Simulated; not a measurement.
# Sb12Rh4, r2SCAN: a self-consistent calculation at fixed positions

Program: an electronic-structure code (development build), plane waves with its own PAW datasets. The cell is a known structure type with other elements put in, at an estimated volume. It was generated, and needn't be a real material.

## Input

Lengths are in Å, energies in eV and positions fractional. Keys for the starting density, mixing and convergence are left out.

```yaml
crystal:
  lattice:
    - [-4.608709, 4.608709, 4.608709]
    - [4.608709, -4.608709, 4.608709]
    - [4.608709, 4.608709, -4.608709]
  atoms:
    - { symbol: Sb, position: [0.5, 0.157, 0.343] }
    - { symbol: Sb, position: [0.814, 0.157, 0.657] }
    - { symbol: Sb, position: [0.5, 0.843, 0.657] }
    - { symbol: Sb, position: [0.186, 0.843, 0.343] }
    - { symbol: Sb, position: [0.343, 0.5, 0.157] }
    - { symbol: Sb, position: [0.657, 0.814, 0.157] }
    - { symbol: Sb, position: [0.657, 0.5, 0.843] }
    - { symbol: Sb, position: [0.343, 0.186, 0.843] }
    - { symbol: Sb, position: [0.157, 0.343, 0.5] }
    - { symbol: Sb, position: [0.157, 0.657, 0.814] }
    - { symbol: Sb, position: [0.843, 0.657, 0.5] }
    - { symbol: Sb, position: [0.843, 0.343, 0.186] }
    - { symbol: Rh, position: [0.5, 0.5, 0.5] }
    - { symbol: Rh, position: [0.0, 0.0, 0.5] }
    - { symbol: Rh, position: [0.5, 0.0, 0.0] }
    - { symbol: Rh, position: [0.0, 0.5, 0.0] }
kpoints:
  mp_grid: { grid: [3, 3, 3], shift: [0.0, 0.0, 0.0] }
magnetization:
  spin_polarized: false
scf:
  occupations: { method: fermi_dirac, width: 0.0549 }
  lower_state_search: "off"
hamiltonian:
  pseudopotentials: { kind: paw }
  xc: r2scan
basis:
  ecutwfc: 500
```

## Result

- Free energy: -103657.4362 eV per cell, -6478.5898 eV per atom (its zero depends on the PAW datasets)
- Energy extrapolated to zero smearing: -103657.4288 eV per cell
- Valence electrons: 248
- k-points at the start of the run: 4
- Spin: not polarised

Electrons near each atom are the smooth valence density's integral over a sphere (radii in Å: Sb 1.40, Rh 1.40). The spheres may overlap, only waves up to 11 Å⁻¹ are summed, and the values aren't ionic charges.

| Atom | Electrons |
|---|---|
| Sb 1 | 13.18 |
| Sb 2 | 13.18 |
| Sb 3 | 13.18 |
| Sb 4 | 13.18 |
| Sb 5 | 13.18 |
| Sb 6 | 13.18 |
| Sb 7 | 13.18 |
| Sb 8 | 13.18 |
| Sb 9 | 13.18 |
| Sb 10 | 13.18 |
| Sb 11 | 13.18 |
| Sb 12 | 13.18 |
| Rh 13 | 16.59 |
| Rh 14 | 16.59 |
| Rh 15 | 16.59 |
| Rh 16 | 16.59 |

Long-wave Fourier components of the smooth valence density, as its integral over the cell times exp(-iG·r), in electrons:

| h k l | d, Å | Re | Im |
|---|---|---|---|
| 0 0 1 | 6.518 | -15.9 | 0.00 |
| 0 1 0 | 6.518 | -15.9 | 0.00 |
| 0 1 -1 | 6.518 | -15.9 | 0.00 |
| 1 0 0 | 6.518 | -15.9 | 0.00 |
| 1 0 -1 | 6.518 | -15.9 | 0.00 |
| 1 -1 0 | 6.518 | -15.9 | 0.00 |
| 1 1 -1 | 4.609 | -45.5 | 0.00 |
| 1 -1 1 | 4.609 | -45.5 | 0.00 |
| 1 -1 -1 | 4.609 | -45.5 | 0.00 |
| 0 2 -1 | 3.763 | -12.8 | 0.00 |
| 1 1 0 | 3.763 | -12.8 | 0.00 |
| 1 1 -2 | 3.763 | -12.8 | 0.00 |
| 2 0 -1 | 3.763 | -12.8 | 0.00 |
| 0 1 1 | 3.763 | -12.8 | 0.00 |

This state isn't known to be the ground state.
